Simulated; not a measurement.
# IrCe2In8, a composed functional: a self-consistent calculation at fixed positions

Program: an electronic-structure code (development build), plane waves with its own PAW datasets. The cell is strained, with displaced atoms. It was generated, and needn't be a real material.

## Input

Lengths are in Å, energies in eV and positions fractional. Keys for the starting density, mixing and convergence are left out.

```yaml
crystal:
  lattice:
    - [4.729234, -0.003702, 0.039266]
    - [-0.003702, 4.712106, 0.006761]
    - [0.102516, 0.017652, 11.923701]
  atoms:
    - { symbol: Ir, position: [0.078612, 0.94758, 0.500641] }
    - { symbol: Ce, position: [0.984667, 0.009576, 0.84469] }
    - { symbol: Ce, position: [0.00241, 0.039796, 0.180366] }
    - { symbol: In, position: [0.438952, 0.983965, 0.005417] }
    - { symbol: In, position: [0.059982, 0.484679, 0.998586] }
    - { symbol: In, position: [0.949777, 0.503223, 0.626581] }
    - { symbol: In, position: [0.566909, 0.033561, 0.626957] }
    - { symbol: In, position: [0.937866, 0.56636, 0.352251] }
    - { symbol: In, position: [0.499709, 0.000292, 0.386292] }
    - { symbol: In, position: [0.429504, 0.409823, 0.7813] }
    - { symbol: In, position: [0.480648, 0.522056, 0.208552] }
kpoints:
  mp_grid: { grid: [4, 4, 2], shift: [0.5, 0.5, 0.0] }
magnetization:
  spin_polarized: false
scf:
  occupations: { method: methfessel_paxton, width: 0.0345 }
  lower_state_search: "off"
hamiltonian:
  pseudopotentials: { kind: paw }
  xc: { exchange: { rpbe: 0.23, rpw86: 0.77 }, correlation: pbesol }
basis:
  ecutwfc: 420
```

## Result

- Free energy: -70448.4813 eV per cell, -6404.4074 eV per atom (its zero depends on the PAW datasets)
- Energy extrapolated to zero smearing: -70448.4812 eV per cell
- Valence electrons: 145
- k-points at the start of the run: 16
- Spin: not polarised

Electrons near each atom are the smooth valence density's integral over a sphere (radii in Å: Ir 1.40, Ce 1.40, In 1.40). The spheres may overlap, only waves up to 11 Å⁻¹ are summed, and the values aren't ionic charges.

| Atom | Electrons |
|---|---|
| Ir 1 | 16.05 |
| Ce 2 | 9.47 |
| Ce 3 | 9.44 |
| In 4 | 11.67 |
| In 5 | 11.66 |
| In 6 | 11.56 |
| In 7 | 11.64 |
| In 8 | 11.64 |
| In 9 | 11.71 |
| In 10 | 11.64 |
| In 11 | 11.57 |

Long-wave Fourier components of the smooth valence density, as its integral over the cell times exp(-iG·r), in electrons:

| h k l | d, Å | Re | Im |
|---|---|---|---|
| 0 0 1 | 11.922 | -9.12 | -1.26 |
| 0 0 2 | 5.961 | 5.85 | -1.02 |
| 1 0 0 | 4.729 | 8.14 | -7.92 |
| 0 1 0 | 4.712 | 10.4 | 0.12 |
| 1 0 1 | 4.421 | -6.68 | -8.99 |
| 0 1 1 | 4.387 | -1.57 | -5.95 |
| 0 1 -1 | 4.378 | -21.0 | -8.16 |
| 1 0 -1 | 4.370 | -7.03 | -8.84 |
| 0 0 3 | 3.974 | 8.58 | 3.15 |
| 1 0 2 | 3.736 | 19.2 | -7.47 |
| 0 1 2 | 3.702 | 19.9 | 10.5 |
| 0 1 -2 | 3.691 | 26.6 | 4.43 |
| 1 0 -2 | 3.675 | 12.6 | -10.7 |
| 1 -1 0 | 3.341 | -11.1 | -10.4 |

This state isn't known to be the ground state.
